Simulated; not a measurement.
# F10K4Sb2, r2SCAN: a self-consistent calculation at fixed positions

Program: an electronic-structure code (development build), plane waves with its own PAW datasets. The cell matches entry 1534341 of the Crystallography Open Database, at 0.976 times its volume per atom.

## Input

Lengths are in Å, energies in eV and positions fractional. Keys for the starting density, mixing and convergence are left out.

```yaml
crystal:
  lattice:
    - [6.192713, 0.0, 0.0]
    - [3.096356, -6.778858, 0.0]
    - [0.0, 0.0, -6.437684]
  atoms:
    - { symbol: F, position: [0.333, 0.778, 0.028] }
    - { symbol: F, position: [0.667, 0.222, 0.528] }
    - { symbol: F, position: [0.111, 0.222, 0.972] }
    - { symbol: F, position: [0.889, 0.778, 0.472] }
    - { symbol: F, position: [0.667, 0.222, 0.972] }
    - { symbol: F, position: [0.333, 0.778, 0.472] }
    - { symbol: F, position: [0.889, 0.778, 0.028] }
    - { symbol: F, position: [0.111, 0.222, 0.528] }
    - { symbol: K, position: [0.578, 0.844, 0.75] }
    - { symbol: K, position: [0.422, 0.156, 0.25] }
    - { symbol: K, position: [0.25, 0.5, 0.75] }
    - { symbol: K, position: [0.75, 0.5, 0.25] }
    - { symbol: Sb, position: [0.911, 0.178, 0.75] }
    - { symbol: Sb, position: [0.089, 0.822, 0.25] }
    - { symbol: F, position: [0.759, 0.482, 0.75] }
    - { symbol: F, position: [0.241, 0.518, 0.25] }
kpoints:
  mp_grid: { grid: [3, 3, 3], shift: [0.0, 0.0, 0.5] }
magnetization:
  spin_polarized: false
scf:
  occupations: { method: gaussian, width: 0.0662 }
  lower_state_search: "off"
hamiltonian:
  pseudopotentials: { kind: paw }
  xc: r2scan
basis:
  ecutwfc: 500
```

## Result

- Free energy: -27281.0220 eV per cell, -1705.0639 eV per atom (its zero depends on the PAW datasets)
- Energy extrapolated to zero smearing: -27281.0220 eV per cell
- Valence electrons: 136
- k-points at the start of the run: 8
- Spin: not polarised

Electrons near each atom are the smooth valence density's integral over a sphere (radii in Å: F 0.96, K 1.40, Sb 1.40). The spheres may overlap, only waves up to 11 Å⁻¹ are summed, and the values aren't ionic charges.

| Atom | Electrons |
|---|---|
| F 1 | 6.77 |
| F 2 | 6.77 |
| F 3 | 6.77 |
| F 4 | 6.77 |
| F 5 | 6.77 |
| F 6 | 6.77 |
| F 7 | 6.77 |
| F 8 | 6.77 |
| K 9 | 7.89 |
| K 10 | 7.89 |
| K 11 | 7.79 |
| K 12 | 7.79 |
| Sb 13 | 13.43 |
| Sb 14 | 13.43 |
| F 15 | 6.75 |
| F 16 | 6.75 |

Long-wave Fourier components of the smooth valence density, as its integral over the cell times exp(-iG·r), in electrons:

| h k l | d, Å | Re | Im |
|---|---|---|---|
| 0 1 0 | 6.779 | 0.72 | 0.00 |
| 1 0 0 | 5.633 | 15.9 | 0.00 |
| 1 1 0 | 5.633 | 15.9 | 0.00 |
| 0 1 1 | 4.668 | 19.4 | 0.00 |
| 0 1 -1 | 4.668 | -19.4 | 0.00 |
| 1 0 1 | 4.239 | -18.2 | 0.00 |
| 1 0 -1 | 4.239 | 18.2 | 0.00 |
| 1 1 1 | 4.239 | 18.2 | 0.00 |
| 1 1 -1 | 4.239 | -18.2 | 0.00 |
| 1 2 0 | 3.651 | -9.05 | 0.00 |
| 1 -1 0 | 3.651 | -9.05 | 0.00 |
| 0 2 0 | 3.389 | -36.9 | 0.00 |
| 0 0 2 | 3.219 | -8.36 | 0.00 |
| 1 2 1 | 3.175 | 29.3 | 0.00 |

This state isn't known to be the ground state.
